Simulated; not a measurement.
# As8Pr4Au4, PBE: a self-consistent calculation at fixed positions

Program: an electronic-structure code (development build), plane waves with its own PAW datasets. The cell is a known structure type with other elements put in, then strained and with its atoms displaced. It was generated, and needn't be a real material.

## Input

Lengths are in Å, energies in eV and positions fractional. Keys for the starting density, mixing and convergence are left out.

```yaml
crystal:
  lattice:
    - [20.966592, -0.295071, -0.288958]
    - [-0.056242, 3.993059, -0.140572]
    - [-0.05592, -0.142725, 4.028714]
  atoms:
    - { symbol: As, position: [0.000947, 0.244159, 0.199537] }
    - { symbol: As, position: [0.482529, 0.789238, 0.763735] }
    - { symbol: As, position: [0.484929, 0.353905, 0.257355] }
    - { symbol: As, position: [0.995803, 0.77684, 0.735551] }
    - { symbol: Pr, position: [0.117437, 0.258923, 0.759093] }
    - { symbol: Pr, position: [0.385226, 0.8198, 0.213143] }
    - { symbol: Pr, position: [0.618728, 0.220725, 0.754866] }
    - { symbol: Pr, position: [0.887519, 0.75004, 0.260136] }
    - { symbol: Au, position: [0.250013, 0.230495, 0.195363] }
    - { symbol: Au, position: [0.254237, 0.771345, 0.722909] }
    - { symbol: Au, position: [0.759658, 0.277421, 0.224878] }
    - { symbol: Au, position: [0.757056, 0.694384, 0.729601] }
    - { symbol: As, position: [0.347796, 0.22812, 0.720563] }
    - { symbol: As, position: [0.163254, 0.72425, 0.207241] }
    - { symbol: As, position: [0.850394, 0.27624, 0.742316] }
    - { symbol: As, position: [0.664951, 0.708638, 0.290116] }
kpoints:
  mp_grid: { grid: [1, 5, 5], shift: [0.5, 0.0, 0.0] }
magnetization:
  spin_polarized: false
scf:
  occupations: { method: fermi_dirac }
  lower_state_search: "off"
hamiltonian:
  pseudopotentials: { kind: paw }
  xc: pbe
basis:
  ecutwfc: 420
```

## Result

- Free energy: -119192.6988 eV per cell, -7449.5437 eV per atom (its zero depends on the PAW datasets)
- Energy extrapolated to zero smearing: -119191.8848 eV per cell
- Valence electrons: 248
- k-points at the start of the run: 13
- Spin: not polarised

Electrons near each atom are the smooth valence density's integral over a sphere (radii in Å: As 1.40, Pr 1.40, Au 1.40). The spheres may overlap, only waves up to 11 Å⁻¹ are summed, and the values aren't ionic charges.

| Atom | Electrons |
|---|---|
| As 1 | 13.99 |
| As 2 | 14.05 |
| As 3 | 14.02 |
| As 4 | 14.00 |
| Pr 5 | 10.49 |
| Pr 6 | 10.65 |
| Pr 7 | 10.40 |
| Pr 8 | 10.53 |
| Au 9 | 17.95 |
| Au 10 | 17.96 |
| Au 11 | 17.98 |
| Au 12 | 18.01 |
| As 13 | 14.19 |
| As 14 | 14.23 |
| As 15 | 14.21 |
| As 16 | 14.20 |

Long-wave Fourier components of the smooth valence density, as its integral over the cell times exp(-iG·r), in electrons:

| h k l | d, Å | Re | Im |
|---|---|---|---|
| 1 0 0 | 20.954 | 2.14 | -2.90 |
| 2 0 0 | 10.477 | -32.8 | 13.0 |
| 3 0 0 | 6.985 | -1.95 | -6.83 |
| 4 0 0 | 5.238 | 40.7 | 10.9 |
| 5 0 0 | 4.191 | 6.60 | -10.9 |
| 0 0 1 | 4.020 | 5.38 | 1.85 |
| 0 1 0 | 3.984 | -6.48 | 0.48 |
| 1 0 -1 | 3.969 | 4.30 | -7.69 |
| 1 -1 0 | 3.936 | 0.70 | -13.0 |
| 1 0 1 | 3.927 | 5.12 | -7.54 |
| 1 1 0 | 3.893 | 0.99 | -17.4 |
| 2 0 -1 | 3.790 | 14.6 | -4.21 |
| 2 -1 0 | 3.761 | -6.61 | 5.09 |
| 2 0 1 | 3.717 | -12.2 | -0.10 |

This state isn't known to be the ground state.
